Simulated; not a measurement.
# SnF2N2H4, ωPBEh: a self-consistent calculation at fixed positions

Program: an electronic-structure code (development build), plane waves with its own PAW datasets. The cell is strained, with displaced atoms. It was generated, and needn't be a real material.

## Input

Lengths are in Å, energies in eV and positions fractional. Keys for the starting density, mixing and convergence are left out.

```yaml
crystal:
  lattice:
    - [-0.071977, 3.257468, 0.00338]
    - [5.476028, -1.74719, -0.045973]
    - [1.429223, -0.035294, -4.869097]
  atoms:
    - { symbol: Sn, position: [0.993835, 0.996365, 0.005303] }
    - { symbol: F, position: [0.882894, 0.768906, 0.747887] }
    - { symbol: F, position: [0.107675, 0.238163, 0.248356] }
    - { symbol: "N", position: [0.608264, 0.211819, 0.772321] }
    - { symbol: "N", position: [0.397212, 0.790844, 0.225066] }
    - { symbol: H, position: [0.604959, 0.22009, 0.565162] }
    - { symbol: H, position: [0.385661, 0.784866, 0.430352] }
    - { symbol: H, position: [0.692227, 0.399304, 0.771686] }
    - { symbol: H, position: [0.292139, 0.595287, 0.228355] }
kpoints:
  mp_grid: { grid: [4, 2, 2], shift: [0, 0, 0] }
magnetization:
  spin_polarized: false
scf:
  occupations: { method: fermi_dirac }
hamiltonian:
  pseudopotentials: { kind: paw }
  xc: wpbeh
basis:
  ecutwfc: 420
```

## Result

The hybrid ran on the mesh above. Its free energy and density were then corrected to a 6×4×4 mesh, by adding the change that a PBE run showed between the two meshes.

- Free energy: -8477.2516 eV per cell, -941.9168 eV per atom (its zero depends on the PAW datasets)
- Valence electrons: 42
- k-points at the start of the run: 12
- Spin: not polarised

Electrons near each atom are the smooth valence density's integral over a sphere (radii in Å: Sn 1.40, F 0.96, N 1.02, H 0.66). The spheres may overlap, only waves up to 11 Å⁻¹ are summed, and the values aren't ionic charges.

| Atom | Electrons |
|---|---|
| Sn 1 | 12.63 |
| F 2 | 6.74 |
| F 3 | 6.74 |
| N 4 | 5.36 |
| N 5 | 5.37 |
| H 6 | 0.91 |
| H 7 | 0.92 |
| H 8 | 0.94 |
| H 9 | 0.87 |

Long-wave Fourier components of the smooth valence density, as its integral over the cell times exp(-iG·r), in electrons:

| h k l | d, Å | Re | Im |
|---|---|---|---|
| 0 1 0 | 5.204 | 13.6 | 0.16 |
| 0 0 1 | 4.857 | 10.9 | -0.33 |
| 0 1 1 | 4.210 | 6.91 | 0.03 |
| 1 -1 0 | 3.144 | 9.56 | 0.55 |
| 0 1 -1 | 3.128 | 11.4 | 0.21 |
| 1 0 0 | 3.071 | 9.91 | 0.63 |
| 1 -1 -1 | 2.753 | -5.14 | 0.13 |
| 1 0 1 | 2.700 | -4.57 | -0.23 |
| 0 2 1 | 2.632 | 7.60 | 0.10 |
| 0 2 0 | 2.602 | -8.87 | 0.90 |
| 1 -1 1 | 2.539 | 18.5 | 0.39 |
| 1 0 -1 | 2.502 | 17.8 | 0.57 |
| 0 1 2 | 2.495 | 6.55 | -0.30 |
| 0 0 2 | 2.429 | -8.72 | -0.75 |

This state isn't known to be the ground state.
